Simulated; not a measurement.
# FeSnAg2S4, a composed functional: a self-consistent calculation at fixed positions

Program: an electronic-structure code (development build), plane waves with its own PAW datasets. The cell is strained, with displaced atoms. It was generated, and needn't be a real material.

## Input

Lengths are in Å, energies in eV and positions fractional. Keys for the starting density, mixing and convergence are left out.

```yaml
crystal:
  lattice:
    - [-0.007569, 5.632142, -0.021597]
    - [5.803565, -0.007569, 0.071898]
    - [2.829357, 2.832905, -5.49232]
  atoms:
    - { symbol: Fe, position: [0.952819, 0.995675, 0.015958] }
    - { symbol: Sn, position: [0.490113, 0.483142, 0.976998] }
    - { symbol: Ag, position: [0.260849, 0.758679, 0.48734] }
    - { symbol: Ag, position: [0.755979, 0.237312, 0.503765] }
    - { symbol: S, position: [0.388738, 0.393052, 0.726529] }
    - { symbol: S, position: [0.614231, 0.132724, 0.257804] }
    - { symbol: S, position: [0.913211, 0.880713, 0.710411] }
    - { symbol: S, position: [0.136102, 0.642865, 0.261657] }
kpoints:
  mp_grid: { grid: [4, 4, 3], shift: [0.5, 0.5, 0.0] }
magnetization:
  spin_polarized: false
scf:
  occupations: { method: fermi_dirac, width: 0.015 }
  lower_state_search: "off"
hamiltonian:
  pseudopotentials: { kind: paw }
  xc: { exchange: { pbe: 0.23, slater: 0.77 }, correlation: pbesol }
basis:
  ecutwfc: 420
```

## Result

- Free energy: -28673.8898 eV per cell, -3584.2362 eV per atom (its zero depends on the PAW datasets)
- Energy extrapolated to zero smearing: -28673.8862 eV per cell
- Valence electrons: 92
- k-points at the start of the run: 24
- Spin: not polarised

Electrons near each atom are the smooth valence density's integral over a sphere (radii in Å: Fe 1.40, Sn 1.40, Ag 1.40, S 1.32). The spheres may overlap, only waves up to 11 Å⁻¹ are summed, and the values aren't ionic charges.

| Atom | Electrons |
|---|---|
| Fe 1 | 15.19 |
| Sn 2 | 12.34 |
| Ag 3 | 18.48 |
| Ag 4 | 18.20 |
| S 5 | 5.43 |
| S 6 | 5.39 |
| S 7 | 5.36 |
| S 8 | 5.31 |

Long-wave Fourier components of the smooth valence density, as its integral over the cell times exp(-iG·r), in electrons:

| h k l | d, Å | Re | Im |
|---|---|---|---|
| 0 0 1 | 5.516 | -9.99 | -0.89 |
| 0 1 0 | 5.189 | 5.08 | -0.30 |
| 0 1 1 | 5.084 | 2.45 | -4.68 |
| 1 0 1 | 5.032 | 1.34 | 1.16 |
| 1 0 0 | 5.001 | 1.80 | 2.46 |
| 1 -1 0 | 4.046 | -7.34 | 3.74 |
| 1 1 1 | 4.036 | -7.83 | 5.54 |
| 1 -1 1 | 3.299 | 46.3 | 13.8 |
| 1 1 0 | 3.276 | 48.2 | 15.7 |
| 1 1 2 | 3.239 | 45.6 | -5.79 |
| 1 -1 -1 | 3.228 | 44.9 | -11.0 |
| 0 1 -1 | 3.142 | -0.03 | 1.95 |
| 1 0 2 | 3.090 | 6.57 | -1.44 |
| 0 1 2 | 3.072 | 3.30 | -5.76 |

This state isn't known to be the ground state.
